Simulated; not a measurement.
# Ta2S4Sn2, r2SCAN: a self-consistent calculation at fixed positions

Program: an electronic-structure code (development build), plane waves with its own PAW datasets. The cell is strained, with displaced atoms. It was generated, and needn't be a real material.

## Input

Lengths are in Å, energies in eV and positions fractional. Keys for the starting density, mixing and convergence are left out.

```yaml
crystal:
  lattice:
    - [1.650999, 2.914673, 0.130445]
    - [-1.712071, 2.949932, 0.020478]
    - [0.580177, 0.459719, 17.434156]
  atoms:
    - { symbol: Ta, position: [0.295537, 0.37488, 0.243241] }
    - { symbol: Ta, position: [0.620681, 0.642439, 0.75391] }
    - { symbol: S, position: [0.001208, 0.034465, 0.167044] }
    - { symbol: S, position: [0.9313, 0.028306, 0.649019] }
    - { symbol: S, position: [0.944602, 0.993984, 0.326342] }
    - { symbol: S, position: [0.994733, 0.979767, 0.846087] }
    - { symbol: Sn, position: [0.000453, 0.959724, 0.996482] }
    - { symbol: Sn, position: [0.006196, 0.021619, 0.476139] }
kpoints:
  mp_grid: { grid: [6, 6, 1], shift: [0.0, 0.5, 0.0] }
magnetization:
  spin_polarized: false
scf:
  occupations: { method: cold, width: 0.0583 }
  lower_state_search: "off"
hamiltonian:
  pseudopotentials: { kind: paw }
  xc: r2scan
basis:
  ecutwfc: 500
```

## Result

- Free energy: -35594.9151 eV per cell, -4449.3644 eV per atom (its zero depends on the PAW datasets)
- Energy extrapolated to zero smearing: -35594.9150 eV per cell
- Valence electrons: 78
- k-points at the start of the run: 18
- Spin: not polarised

Electrons near each atom are the smooth valence density's integral over a sphere (radii in Å: Ta 1.40, S 1.32, Sn 1.40). The spheres may overlap, only waves up to 11 Å⁻¹ are summed, and the values aren't ionic charges.

| Atom | Electrons |
|---|---|
| Ta 1 | 11.65 |
| Ta 2 | 11.09 |
| S 3 | 5.75 |
| S 4 | 5.30 |
| S 5 | 5.70 |
| S 6 | 5.56 |
| Sn 7 | 12.08 |
| Sn 8 | 12.07 |

Long-wave Fourier components of the smooth valence density, as the integral over the cell of the density times exp(-iG·r), in electrons:

| h k l | d, Å | Re | Im |
|---|---|---|---|
| 0 0 1 | 17.388 | 1.06 | -2.47 |
| 0 0 2 | 8.694 | -7.79 | 3.54 |
| 0 0 3 | 5.796 | -1.11 | -0.93 |
| 0 0 4 | 4.347 | 27.2 | 6.78 |
| 0 0 5 | 3.478 | 4.90 | -6.55 |
| 0 1 0 | 2.942 | 17.1 | 0.72 |
| 1 1 0 | 2.929 | 21.5 | 1.33 |
| 0 1 -1 | 2.917 | 9.53 | 3.89 |
| 1 1 1 | 2.913 | 11.1 | 3.80 |
| 0 0 6 | 2.898 | 9.70 | 7.61 |
| 0 1 1 | 2.886 | -10.1 | 2.26 |
| 1 0 1 | 2.884 | -10.3 | -4.97 |
| 1 0 0 | 2.883 | 18.7 | -0.22 |
| 1 1 -1 | 2.863 | -10.9 | 1.24 |

This state isn't known to be the ground state.
